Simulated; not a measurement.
# Ir5Th, r2SCAN: a self-consistent calculation at fixed positions

Program: an electronic-structure code (development build), plane waves with its own PAW datasets. The cell is strained, with displaced atoms. It was generated, and needn't be a real material.

## Input

Lengths are in Å, energies in eV and positions fractional. Keys for the starting density, mixing and convergence are left out.

```yaml
crystal:
  lattice:
    - [5.421185, -0.022588, 0.017747]
    - [-2.730155, 4.710599, 0.012262]
    - [0.014318, 0.019689, 4.364688]
  atoms:
    - { symbol: Ir, position: [0.270074, 0.621566, 0.97983] }
    - { symbol: Ir, position: [0.659973, 0.357896, 0.021077] }
    - { symbol: Ir, position: [0.525307, 0.020501, 0.543925] }
    - { symbol: Ir, position: [0.498017, 0.503355, 0.464571] }
    - { symbol: Ir, position: [0.964577, 0.505399, 0.504992] }
    - { symbol: Th, position: [0.053755, 0.049591, 0.994519] }
kpoints:
  mp_grid: { grid: [4, 4, 4], shift: [0.0, 0.0, 0.0] }
magnetization:
  spin_polarized: false
scf:
  occupations: { method: tetrahedron }
  lower_state_search: "off"
hamiltonian:
  pseudopotentials: { kind: paw }
  xc: r2scan
basis:
  ecutwfc: 500
```

## Result

- Free energy: -72989.6411 eV per cell, -12164.9402 eV per atom (its zero depends on the PAW datasets)
- Valence electrons: 97
- k-points at the start of the run: 36
- Spin: not polarised

Electrons near each atom are the smooth valence density's integral over a sphere (radii in Å: Ir 1.40, Th 1.40). The spheres may overlap, only waves up to 11 Å⁻¹ are summed, and the values aren't ionic charges.

| Atom | Electrons |
|---|---|
| Ir 1 | 16.18 |
| Ir 2 | 16.31 |
| Ir 3 | 16.05 |
| Ir 4 | 16.19 |
| Ir 5 | 16.26 |
| Th 6 | 8.56 |

Long-wave Fourier components of the smooth valence density, as its integral over the cell times exp(-iG·r), in electrons:

| h k l | d, Å | Re | Im |
|---|---|---|---|
| 1 -1 0 | 4.713 | -18.2 | -4.72 |
| 0 1 0 | 4.699 | -25.0 | -4.45 |
| 1 0 0 | 4.679 | -15.8 | 0.49 |
| 0 0 1 | 4.364 | -5.62 | 1.26 |
| 0 1 1 | 3.212 | -0.91 | 3.40 |
| 1 0 1 | 3.208 | 9.18 | -6.36 |
| 1 -1 1 | 3.204 | 2.42 | -5.33 |
| 1 -1 -1 | 3.200 | 7.07 | 6.16 |
| 0 1 -1 | 3.184 | 2.18 | -6.44 |
| 1 0 -1 | 3.175 | 5.05 | -7.38 |
| 1 -2 0 | 2.722 | 10.6 | 3.58 |
| 2 -1 0 | 2.711 | 11.0 | -0.80 |
| 1 1 0 | 2.703 | 9.40 | 3.63 |
| 2 -2 0 | 2.356 | 15.1 | 0.96 |

This state isn't known to be the ground state.
